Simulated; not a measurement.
# MgCl2O2H4, PBE: a self-consistent calculation at fixed positions

Program: an electronic-structure code (development build), plane waves with its own PAW datasets. The cell is strained, with displaced atoms. It was generated, and needn't be a real material.

## Input

Lengths are in Å, energies in eV and positions fractional. Keys for the starting density, mixing and convergence are left out.

```yaml
crystal:
  lattice:
    - [3.71547, 4.043003, 0.06942]
    - [3.620496, -3.960925, 0.009388]
    - [0.52576, -0.018994, -3.533488]
  atoms:
    - { symbol: Mg, position: [0.995812, 0.007757, 0.990006] }
    - { symbol: Cl, position: [0.243075, 0.232821, 0.422565] }
    - { symbol: Cl, position: [0.757738, 0.771045, 0.576862] }
    - { symbol: O, position: [0.234707, 0.757874, 0.019041] }
    - { symbol: O, position: [0.763353, 0.239739, 0.990686] }
    - { symbol: H, position: [0.389994, 0.761342, 0.875581] }
    - { symbol: H, position: [0.243097, 0.606451, 0.161022] }
    - { symbol: H, position: [0.595738, 0.217746, 0.142931] }
    - { symbol: H, position: [0.776061, 0.370076, 0.851949] }
kpoints:
  mp_grid: { grid: [4, 4, 5], shift: [0.5, 0.5, 0.5] }
magnetization:
  spin_polarized: false
scf:
  occupations: { method: fermi_dirac, width: 0.0142 }
  lower_state_search: "off"
hamiltonian:
  pseudopotentials: { kind: paw }
  xc: pbe
basis:
  ecutwfc: 420
```

## Result

- Free energy: -5286.7197 eV per cell, -587.4133 eV per atom (its zero depends on the PAW datasets)
- Energy extrapolated to zero smearing: -5286.7197 eV per cell
- Valence electrons: 40
- k-points at the start of the run: 40
- Spin: not polarised

Electrons near each atom are the smooth valence density's integral over a sphere (radii in Å: Mg 1.40, Cl 1.28, O 0.95, H 0.66). The spheres may overlap, only waves up to 11 Å⁻¹ are summed, and the values aren't ionic charges.

| Atom | Electrons |
|---|---|
| Mg 1 | 9.70 |
| Cl 2 | 6.30 |
| Cl 3 | 6.30 |
| O 4 | 6.11 |
| O 5 | 6.19 |
| H 6 | 1.08 |
| H 7 | 1.19 |
| H 8 | 0.91 |
| H 9 | 1.57 |

Long-wave Fourier components of the smooth valence density, as its integral over the cell times exp(-iG·r), in electrons:

| h k l | d, Å | Re | Im |
|---|---|---|---|
| 1 0 0 | 5.447 | 9.11 | 0.19 |
| 0 1 0 | 5.314 | 9.67 | -0.46 |
| 1 -1 0 | 4.001 | 5.33 | 0.86 |
| 1 1 0 | 3.633 | 10.1 | 0.17 |
| 0 0 1 | 3.539 | 11.1 | 0.10 |
| 0 1 1 | 3.107 | 3.75 | 0.10 |
| 1 0 1 | 3.102 | 2.51 | 0.72 |
| 1 0 -1 | 2.849 | 11.2 | -0.28 |
| 0 1 -1 | 2.807 | 8.71 | -0.86 |
| 1 1 1 | 2.728 | 21.8 | 0.08 |
| 2 0 0 | 2.724 | -8.40 | 0.45 |
| 1 -1 -1 | 2.670 | -7.27 | -0.09 |
| 0 2 0 | 2.657 | -8.07 | -0.74 |
| 1 -1 1 | 2.632 | -7.71 | 1.18 |

This state isn't known to be the ground state.
